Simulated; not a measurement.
# Cu2Si2Gd, PBE: a self-consistent calculation at fixed positions

Program: an electronic-structure code (development build), plane waves with its own PAW datasets. The cell is strained, with displaced atoms. It was generated, and needn't be a real material.

## Input

Lengths are in Å, energies in eV and positions fractional. Keys for the starting density, mixing and convergence are left out.

```yaml
crystal:
  lattice:
    - [0.08803, 4.036477, -0.052595]
    - [3.782338, 0.08803, 0.024495]
    - [1.903978, 2.129257, -4.979866]
  atoms:
    - { symbol: Cu, position: [0.748525, 0.245878, 0.496401] }
    - { symbol: Cu, position: [0.241583, 0.742388, 0.501485] }
    - { symbol: Si, position: [0.364795, 0.362228, 0.262183] }
    - { symbol: Si, position: [0.637251, 0.633091, 0.727941] }
    - { symbol: Gd, position: [0.994295, 0.00894, 0.992861] }
kpoints:
  mp_grid: { grid: [5, 5, 4], shift: [0.0, 0.5, 0.0] }
magnetization:
  spin_polarized: false
scf:
  occupations: { method: fermi_dirac }
  lower_state_search: "off"
hamiltonian:
  pseudopotentials: { kind: paw }
  xc: pbe
basis:
  ecutwfc: 420
```

## Result

- Free energy: -23849.3739 eV per cell, -4769.8748 eV per atom (its zero depends on the PAW datasets)
- Energy extrapolated to zero smearing: -23848.9589 eV per cell
- Valence electrons: 64
- k-points at the start of the run: 51
- Spin: not polarised

Electrons near each atom are the smooth valence density's integral over a sphere (radii in Å: Cu 1.40, Si 1.40, Gd 1.40). The spheres may overlap, only waves up to 11 Å⁻¹ are summed, and the values aren't ionic charges.

| Atom | Electrons |
|---|---|
| Cu 1 | 19.15 |
| Cu 2 | 19.15 |
| Si 3 | 3.73 |
| Si 4 | 3.80 |
| Gd 5 | 15.94 |

Long-wave Fourier components of the smooth valence density, as its integral over the cell times exp(-iG·r), in electrons:

| h k l | d, Å | Re | Im |
|---|---|---|---|
| 0 0 1 | 4.964 | -20.3 | 0.41 |
| 1 0 1 | 3.772 | 9.77 | 0.95 |
| 1 0 0 | 3.701 | 10.7 | 0.49 |
| 0 1 0 | 3.548 | 9.48 | -0.72 |
| 0 1 1 | 3.516 | 9.59 | -0.25 |
| 1 1 1 | 2.822 | -16.5 | -1.80 |
| 1 -1 0 | 2.697 | -16.7 | 0.99 |
| 1 0 2 | 2.593 | 9.90 | 1.20 |
| 1 0 -1 | 2.525 | 8.85 | -0.14 |
| 0 1 -1 | 2.507 | 10.4 | -0.89 |
| 0 0 2 | 2.482 | 33.9 | 1.06 |
| 0 1 2 | 2.473 | 10.0 | 0.38 |
| 1 1 2 | 2.462 | 34.6 | 2.72 |
| 1 1 0 | 2.444 | 34.4 | 1.60 |

This state isn't known to be the ground state.
